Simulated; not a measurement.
# TeTiO3, r2SCAN: a self-consistent calculation at fixed positions

Program: an electronic-structure code (development build), plane waves with its own PAW datasets. The cell is a known structure type with other elements put in, at an estimated volume. It was generated, and needn't be a real material.

## Input

Lengths are in Å, energies in eV and positions fractional. Keys for the starting density, mixing and convergence are left out.

```yaml
crystal:
  lattice:
    - [3.95643339, 0.0, 0.0]
    - [0.0, 3.95643339, 0.0]
    - [0.0, 0.0, 4.09160372]
  atoms:
    - { symbol: Te, position: [0.0, 0.0, 0.0] }
    - { symbol: Ti, position: [0.5, 0.5, 0.5284] }
    - { symbol: O, position: [0.5, 0.5, 0.084] }
    - { symbol: O, position: [0.5, 0.0, 0.582] }
    - { symbol: O, position: [0.0, 0.5, 0.582] }
kpoints:
  mp_grid: { grid: [5, 5, 5], shift: [0.0, 0.0, 0.0] }
magnetization:
  spin_polarized: false
scf:
  occupations: { method: fermi_dirac }
  lower_state_search: "off"
hamiltonian:
  pseudopotentials: { kind: paw }
  xc: r2scan
basis:
  ecutwfc: 500
```

## Result

- Free energy: -11205.3602 eV per cell, -2241.0720 eV per atom (its zero depends on the PAW datasets)
- Energy extrapolated to zero smearing: -11205.3203 eV per cell
- Valence electrons: 46
- k-points at the start of the run: 18
- Spin: not polarised

Electrons near each atom are the smooth valence density's integral over a sphere (radii in Å: Te 1.40, Ti 1.40, O 0.95). The spheres may overlap, only waves up to 11 Å⁻¹ are summed, and the values aren't ionic charges.

| Atom | Electrons |
|---|---|
| Te 1 | 13.69 |
| Ti 2 | 11.77 |
| O 3 | 5.66 |
| O 4 | 5.66 |
| O 5 | 5.66 |

Long-wave Fourier components of the smooth valence density, as its integral over the cell times exp(-iG·r), in electrons:

| h k l | d, Å | Re | Im |
|---|---|---|---|
| 0 0 1 | 4.092 | -1.61 | 3.96 |
| 0 1 0 | 3.956 | -2.35 | 0.00 |
| 1 0 0 | 3.956 | -2.35 | 0.00 |
| 0 1 1 | 2.844 | 11.8 | 0.98 |
| 0 1 -1 | 2.844 | 11.8 | -0.98 |
| 1 0 1 | 2.844 | 11.8 | 0.98 |
| 1 0 -1 | 2.844 | 11.8 | -0.98 |
| 1 1 0 | 2.798 | 11.2 | 0.00 |
| 1 -1 0 | 2.798 | 11.2 | 0.00 |
| 1 1 1 | 2.309 | 11.0 | -4.39 |
| 1 1 -1 | 2.309 | 11.0 | 4.39 |
| 1 -1 1 | 2.309 | 11.0 | -4.39 |
| 1 -1 -1 | 2.309 | 11.0 | 4.39 |
| 0 0 2 | 2.046 | 15.5 | -9.79 |

This state isn't known to be the ground state.
